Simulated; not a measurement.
# Sn24Lu12, PBE: a self-consistent calculation at fixed positions

Program: an electronic-structure code (development build), plane waves with its own PAW datasets. The cell is a slab in vacuum. It was generated, and needn't be a real material.

## Input

Lengths are in Å, energies in eV and positions fractional. Keys for the starting density, mixing and convergence are left out.

```yaml
crystal:
  lattice:
    - [7.641163, 0.0, 0.0]
    - [-0.102406, 5.167013, 0.0]
    - [0.0, 0.0, 40.19827]
  atoms:
    - { symbol: Sn, position: [0.940241, 0.043252, 0.042966] }
    - { symbol: Sn, position: [0.737438, 0.096367, 0.145804] }
    - { symbol: Sn, position: [0.601668, 0.05741, 0.259964] }
    - { symbol: Sn, position: [0.392688, 0.181815, 0.376377] }
    - { symbol: Sn, position: [0.228856, 0.172031, 0.481482] }
    - { symbol: Sn, position: [0.062353, 0.291357, 0.605256] }
    - { symbol: Sn, position: [0.280965, 0.501798, 0.046647] }
    - { symbol: Sn, position: [0.084373, 0.554662, 0.159912] }
    - { symbol: Sn, position: [0.907214, 0.577003, 0.279834] }
    - { symbol: Sn, position: [0.687112, 0.711976, 0.394334] }
    - { symbol: Sn, position: [0.549398, 0.770859, 0.508714] }
    - { symbol: Sn, position: [0.354088, 0.736999, 0.631963] }
    - { symbol: Sn, position: [0.646544, 0.476799, 0.004811] }
    - { symbol: Sn, position: [0.461678, 0.562954, 0.117494] }
    - { symbol: Sn, position: [0.242401, 0.603918, 0.243889] }
    - { symbol: Sn, position: [0.148016, 0.662359, 0.35459] }
    - { symbol: Sn, position: [0.908339, 0.726123, 0.477398] }
    - { symbol: Sn, position: [0.720402, 0.721094, 0.583825] }
    - { symbol: Lu, position: [0.596572, 0.004684, 0.06552] }
    - { symbol: Lu, position: [0.379385, 0.13641, 0.1925] }
    - { symbol: Lu, position: [0.23361, 0.159967, 0.308868] }
    - { symbol: Lu, position: [0.031363, 0.234584, 0.413661] }
    - { symbol: Lu, position: [0.888306, 0.245632, 0.531947] }
    - { symbol: Lu, position: [0.734634, 0.293317, 0.649135] }
    - { symbol: Lu, position: [0.135805, 0.98247, 0.10706] }
    - { symbol: Lu, position: [0.921988, 0.136025, 0.228596] }
    - { symbol: Lu, position: [0.768933, 0.172895, 0.334464] }
    - { symbol: Lu, position: [0.610834, 0.175379, 0.452286] }
    - { symbol: Lu, position: [0.386321, 0.259905, 0.569672] }
    - { symbol: Lu, position: [0.227095, 0.237457, 0.684583] }
    - { symbol: Sn, position: [0.835054, 0.491275, 0.088799] }
    - { symbol: Sn, position: [0.685988, 0.674793, 0.206918] }
    - { symbol: Sn, position: [0.516636, 0.680204, 0.315722] }
    - { symbol: Sn, position: [0.305733, 0.63057, 0.436645] }
    - { symbol: Sn, position: [0.132564, 0.771718, 0.552635] }
    - { symbol: Sn, position: [0.959812, 0.85378, 0.666543] }
kpoints:
  mp_grid: { grid: [3, 4, 1], shift: [0.5, 0.5, 0.0] }
magnetization:
  spin_polarized: false
scf:
  occupations: { method: fermi_dirac }
  lower_state_search: "off"
hamiltonian:
  pseudopotentials: { kind: paw }
  xc: pbe
basis:
  ecutwfc: 420
```

## Result

- Free energy: -321372.2266 eV per cell, -8927.0063 eV per atom (its zero depends on the PAW datasets)
- Energy extrapolated to zero smearing: -321371.8220 eV per cell
- Valence electrons: 636
- k-points at the start of the run: 6
- Spin: not polarised

Electrons near each atom are the smooth valence density's integral over a sphere (radii in Å: Sn 1.40, Lu 1.40). The spheres may overlap, only waves up to 11 Å⁻¹ are summed, and the values aren't ionic charges.

| Atom | Electrons |
|---|---|
| Sn 1 | 12.23 |
| Sn 2 | 12.12 |
| Sn 3 | 12.30 |
| Sn 4 | 12.22 |
| Sn 5 | 12.20 |
| Sn 6 | 12.26 |
| Sn 7 | 12.06 |
| Sn 8 | 12.12 |
| Sn 9 | 12.20 |
| Sn 10 | 12.09 |
| Sn 11 | 12.14 |
| Sn 12 | 12.08 |
| Sn 13 | 12.00 |
| Sn 14 | 12.14 |
| Sn 15 | 12.13 |
| Sn 16 | 12.15 |
| Sn 17 | 12.14 |
| Sn 18 | 12.09 |
| Lu 19 | 22.77 |
| Lu 20 | 22.65 |
| Lu 21 | 22.74 |
| Lu 22 | 22.72 |
| Lu 23 | 22.69 |
| Lu 24 | 22.67 |
| Lu 25 | 22.70 |
| Lu 26 | 22.81 |
| Lu 27 | 22.69 |
| Lu 28 | 22.71 |
| Lu 29 | 22.70 |
| Lu 30 | 22.65 |
| Sn 31 | 12.17 |
| Sn 32 | 12.17 |
| Sn 33 | 12.18 |
| Sn 34 | 12.17 |
| Sn 35 | 12.16 |
| Sn 36 | 12.24 |

Long-wave Fourier components of the smooth valence density, as the integral over the cell of the density times exp(-iG·r), in electrons:

| h k l | d, Å | Re | Im |
|---|---|---|---|
| 0 0 1 | 40.198 | -147 | -191 |
| 0 0 2 | 20.099 | 32.7 | -124 |
| 0 0 3 | 13.399 | 32.1 | -10.2 |
| 0 0 4 | 10.050 | -35.6 | -30.2 |
| 0 0 5 | 8.040 | -22.0 | -63.9 |
| 1 0 0 | 7.640 | 11.7 | 3.62 |
| 1 0 1 | 7.505 | -5.92 | 18.6 |
| 1 0 -1 | 7.505 | -25.3 | 5.33 |
| 1 0 2 | 7.141 | -18.7 | 13.5 |
| 1 0 -2 | 7.141 | -8.29 | 31.2 |
| 0 0 6 | 6.700 | 3.61 | -18.5 |
| 1 0 3 | 6.637 | -4.87 | 4.60 |
| 1 0 -3 | 6.637 | 4.72 | -2.74 |
| 1 0 4 | 6.082 | 7.08 | 29.2 |

This state isn't known to be the ground state.
